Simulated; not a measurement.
# Cl6K2Ir, a composed functional: a self-consistent calculation at fixed positions

Program: an electronic-structure code (development build), plane waves with its own PAW datasets. The cell is a slab in vacuum. It was generated, and needn't be a real material.

## Input

Lengths are in Å, energies in eV and positions fractional. Keys for the starting density, mixing and convergence are left out.

```yaml
crystal:
  lattice:
    - [5.534431, 0.0, 0.0]
    - [-0.004993, 6.969337, 0.0]
    - [0.0, 0.0, 20.9783204]
  atoms:
    - { symbol: Cl, position: [0.229005, 0.002296, 0.45080616] }
    - { symbol: Cl, position: [0.227516, 0.773209, 0.5948198] }
    - { symbol: Cl, position: [0.220399, 0.517416, 0.45132239] }
    - { symbol: Cl, position: [0.770324, 0.533019, 0.55387968] }
    - { symbol: Cl, position: [0.776616, 0.01657, 0.54906058] }
    - { symbol: Cl, position: [0.786341, 0.754549, 0.40665958] }
    - { symbol: K, position: [0.714625, 0.251134, 0.4051802] }
    - { symbol: K, position: [0.298187, 0.262732, 0.59368974] }
    - { symbol: Ir, position: [0.008337, 0.761105, 0.50274675] }
kpoints:
  mp_grid: { grid: [3, 3, 1], shift: [0.0, 0.5, 0.0] }
magnetization:
  spin_polarized: false
scf:
  occupations: { method: gaussian, width: 0.0448 }
  lower_state_search: "off"
hamiltonian:
  pseudopotentials: { kind: paw }
  xc:
    exchange: { pbe: { weight: 1.0, kappa: 0.851, mu: 0.1257 } }
    correlation: { pbe: { weight: 1.0, beta: 0.0777 } }
efield:
  axis: 3
  dipole_correction: true
  amplitude: 0.139
basis:
  ecutwfc: 420
```

## Result

- Free energy: -21159.1144 eV per cell, -2351.0127 eV per atom (its zero depends on the PAW datasets)
- Energy extrapolated to zero smearing: -21159.1066 eV per cell
- Valence electrons: 77
- k-points at the start of the run: 5
- Spin: not polarised

Electrons near each atom are the smooth valence density's integral over a sphere (radii in Å: Cl 1.28, K 1.40, Ir 1.40). The spheres may overlap, only waves up to 11 Å⁻¹ are summed, and the values aren't ionic charges.

| Atom | Electrons |
|---|---|
| Cl 1 | 6.22 |
| Cl 2 | 6.24 |
| Cl 3 | 6.22 |
| Cl 4 | 6.22 |
| Cl 5 | 6.19 |
| Cl 6 | 6.21 |
| K 7 | 7.77 |
| K 8 | 7.78 |
| Ir 9 | 16.04 |

Long-wave Fourier components of the smooth valence density, as the integral over the cell of the density times exp(-iG·r), in electrons:

| h k l | d, Å | Re | Im |
|---|---|---|---|
| 0 0 1 | 20.978 | -69.3 | 0.46 |
| 0 0 2 | 10.489 | 49.2 | -0.84 |
| 0 0 3 | 6.993 | -24.1 | 1.08 |
| 0 1 0 | 6.969 | 1.64 | 13.6 |
| 0 1 1 | 6.614 | -1.93 | -13.7 |
| 0 1 -1 | 6.614 | -1.24 | -13.6 |
| 0 1 2 | 5.805 | 2.02 | 14.0 |
| 0 1 -2 | 5.805 | 0.85 | 13.9 |
| 1 0 0 | 5.534 | 16.1 | -0.63 |
| 1 0 1 | 5.351 | -9.17 | 0.36 |
| 1 0 -1 | 5.351 | -22.8 | 1.03 |
| 0 0 4 | 5.245 | 2.50 | -1.14 |
| 0 1 3 | 4.936 | -1.94 | -14.4 |
| 0 1 -3 | 4.936 | -0.61 | -14.3 |

This state isn't known to be the ground state.
